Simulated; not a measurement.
# Rh2BaB2, a composed functional: a self-consistent calculation at fixed positions

Program: an electronic-structure code (development build), plane waves with its own PAW datasets. The cell is strained, with displaced atoms. It was generated, and needn't be a real material.

## Input

Lengths are in Å, energies in eV and positions fractional. Keys for the starting density, mixing and convergence are left out.

```yaml
crystal:
  lattice:
    - [0.017352, 3.914892, -0.009507]
    - [3.904569, 0.017352, 0.00694]
    - [1.950989, 1.979782, -5.63929]
  atoms:
    - { symbol: Rh, position: [0.734838, 0.271424, 0.497497], spin: 1.0 }
    - { symbol: Rh, position: [0.241486, 0.736287, 0.502303], spin: 1.0 }
    - { symbol: Ba, position: [0.968163, 0.981164, 0.008285], spin: 0.0 }
    - { symbol: B, position: [0.325355, 0.342676, 0.381802], spin: 0.0 }
    - { symbol: B, position: [0.71554, 0.692231, 0.628194], spin: 0.0 }
kpoints:
  mp_grid: { grid: [3, 3, 2], shift: [0, 0, 0] }
magnetization:
  spin_polarized: true
scf:
  occupations: { method: fermi_dirac }
hamiltonian:
  pseudopotentials: { kind: paw }
  xc: { preset: r2scan0, exx: 0.368 }
basis:
  ecutwfc: 500
```

## Result

The hybrid ran on the mesh above. Its free energy and density were then corrected to a 5×5×3 mesh, by adding the change that an r2SCAN run showed between the two meshes.

- Free energy: -19106.8657 eV per cell, -3821.3731 eV per atom (its zero depends on the PAW datasets)
- Valence electrons: 50
- k-points at the start of the run: 10
- Spin: collinear, with every site's spin moment under 0.01 μB

Electrons near each atom are the smooth valence density's integral over a sphere (radii in Å: Rh 1.40, Ba 1.40, B 1.15). The spheres may overlap, only waves up to 11 Å⁻¹ are summed, and the values aren't ionic charges.

| Atom | Electrons |
|---|---|
| Rh 1 | 16.91 |
| Rh 2 | 16.97 |
| Ba 3 | 7.37 |
| B 4 | 3.26 |
| B 5 | 3.08 |

Long-wave Fourier components of the smooth valence density, as its integral over the cell times exp(-iG·r), in electrons:

| h k l | d, Å | Re | Im |
|---|---|---|---|
| 0 0 1 | 5.638 | -26.1 | -0.28 |
| 1 0 1 | 3.704 | 4.12 | 1.00 |
| 0 1 0 | 3.694 | 0.29 | 0.80 |
| 1 0 0 | 3.693 | 2.91 | 1.06 |
| 0 1 1 | 3.685 | 6.06 | 0.41 |
| 0 0 2 | 2.819 | 23.0 | -0.24 |
| 1 1 1 | 2.777 | -14.9 | -0.96 |
| 1 -1 0 | 2.752 | -14.5 | -1.78 |
| 1 0 2 | 2.718 | 3.78 | -0.21 |
| 0 1 -1 | 2.713 | 7.25 | 0.25 |
| 1 0 -1 | 2.705 | 4.72 | 0.51 |
| 0 1 2 | 2.703 | 3.04 | -0.27 |
| 1 1 2 | 2.492 | 18.7 | 1.91 |
| 1 1 0 | 2.490 | 18.7 | 1.98 |

This state isn't known to be the ground state.
